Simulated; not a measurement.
# Si5Fe10V5Cd2Cl2O2H2, a composed functional: a self-consistent calculation at fixed positions

Program: an electronic-structure code (development build), plane waves with its own PAW datasets. The cell is a stack of two films. It was generated, and needn't be a real material.

## Input

Lengths are in Å, energies in eV and positions fractional. Keys for the starting density, mixing and convergence are left out.

```yaml
crystal:
  lattice:
    - [3.920085, 0.039628, -0.108706]
    - [-1.925722, 3.213093, 0.088882]
    - [-0.79184, 0.290427, 28.421287]
  atoms:
    - { symbol: Si, position: [0.400318, 0.553903, 0.01737] }
    - { symbol: Si, position: [0.054764, 0.869548, 0.140872] }
    - { symbol: Si, position: [0.753206, 0.281656, 0.270972] }
    - { symbol: Si, position: [0.414153, 0.584965, 0.394911] }
    - { symbol: Si, position: [0.035335, 0.884096, 0.524086] }
    - { symbol: Fe, position: [0.375303, 0.52991, 0.108841] }
    - { symbol: Fe, position: [0.051319, 0.924713, 0.238558] }
    - { symbol: Fe, position: [0.717396, 0.21963, 0.365216] }
    - { symbol: Fe, position: [0.405941, 0.569046, 0.491202] }
    - { symbol: Fe, position: [0.052303, 0.89305, 0.61888] }
    - { symbol: Fe, position: [0.046121, 0.900485, 0.047277] }
    - { symbol: Fe, position: [0.738803, 0.202019, 0.173264] }
    - { symbol: Fe, position: [0.369299, 0.546232, 0.301481] }
    - { symbol: Fe, position: [0.03838, 0.884698, 0.43009] }
    - { symbol: Fe, position: [0.70841, 0.213734, 0.552914] }
    - { symbol: V, position: [0.722473, 0.245355, 0.077346] }
    - { symbol: V, position: [0.394169, 0.575623, 0.204413] }
    - { symbol: V, position: [0.053767, 0.900691, 0.334442] }
    - { symbol: V, position: [0.755902, 0.218873, 0.453462] }
    - { symbol: V, position: [0.37486, 0.55722, 0.587312] }
    - { symbol: Cd, position: [0.033526, 0.798867, 0.905421] }
    - { symbol: Cd, position: [0.673152, 0.064793, 0.736632] }
    - { symbol: Cl, position: [0.018972, 0.737364, 0.681045] }
    - { symbol: Cl, position: [0.683897, 0.097521, 0.848929] }
    - { symbol: O, position: [0.367955, 0.413612, 0.939767] }
    - { symbol: O, position: [0.327031, 0.400042, 0.773654] }
    - { symbol: H, position: [0.346357, 0.391632, 0.905314] }
    - { symbol: H, position: [0.36008, 0.436965, 0.738645] }
kpoints:
  mp_grid: { grid: [5, 6, 1], shift: [0.0, 0.0, 0.5] }
magnetization:
  spin_polarized: false
scf:
  occupations: { method: gaussian, width: 0.0967 }
  lower_state_search: "off"
hamiltonian:
  pseudopotentials: { kind: paw }
  xc: { exchange: { rpbe: 0.15, rpw86: 0.85 }, correlation: pbesol }
basis:
  ecutwfc: 420
```

## Result

- Free energy: -82976.6978 eV per cell, -2963.4535 eV per atom (its zero depends on the PAW datasets)
- Energy extrapolated to zero smearing: -82976.6446 eV per cell
- Valence electrons: 313
- k-points at the start of the run: 16
- Spin: not polarised

Electrons near each atom are the smooth valence density's integral over a sphere (radii in Å: Si 1.40, Fe 1.40, V 1.40, Cd 1.40, Cl 1.28, O 0.95, H 0.66). The spheres may overlap, only waves up to 11 Å⁻¹ are summed, and the values aren't ionic charges.

| Atom | Electrons |
|---|---|
| Si 1 | 3.46 |
| Si 2 | 3.95 |
| Si 3 | 3.97 |
| Si 4 | 4.05 |
| Si 5 | 3.96 |
| Fe 6 | 16.36 |
| Fe 7 | 16.31 |
| Fe 8 | 16.47 |
| Fe 9 | 16.25 |
| Fe 10 | 16.65 |
| Fe 11 | 16.32 |
| Fe 12 | 16.37 |
| Fe 13 | 16.37 |
| Fe 14 | 16.48 |
| Fe 15 | 16.27 |
| V 16 | 12.73 |
| V 17 | 12.73 |
| V 18 | 12.75 |
| V 19 | 12.87 |
| V 20 | 12.54 |
| Cd 21 | 18.63 |
| Cd 22 | 18.66 |
| Cl 23 | 6.77 |
| Cl 24 | 6.19 |
| O 25 | 5.78 |
| O 26 | 5.70 |
| H 27 | 1.07 |
| H 28 | 1.03 |

Long-wave Fourier components of the smooth valence density, as its integral over the cell times exp(-iG·r), in electrons:

| h k l | d, Å | Re | Im |
|---|---|---|---|
| 0 0 1 | 28.383 | -29.4 | -46.6 |
| 0 0 2 | 14.192 | 6.44 | -14.7 |
| 0 0 3 | 9.461 | -10.5 | -3.69 |
| 0 0 4 | 7.096 | -10.7 | -5.25 |
| 0 0 5 | 5.677 | -18.6 | 6.79 |
| 0 0 6 | 4.731 | -46.1 | -14.9 |
| 0 0 7 | 4.055 | -18.7 | -54.3 |
| 0 0 8 | 3.548 | -14.0 | 20.5 |
| 1 0 0 | 3.381 | 11.0 | 3.81 |
| 1 0 -1 | 3.372 | 12.5 | -9.51 |
| 1 0 1 | 3.343 | -0.59 | -10.2 |
| 1 -1 -1 | 3.317 | 3.62 | 0.06 |
| 1 -1 0 | 3.317 | 4.16 | 1.23 |
| 1 0 -2 | 3.317 | 7.63 | -15.3 |

This state isn't known to be the ground state.
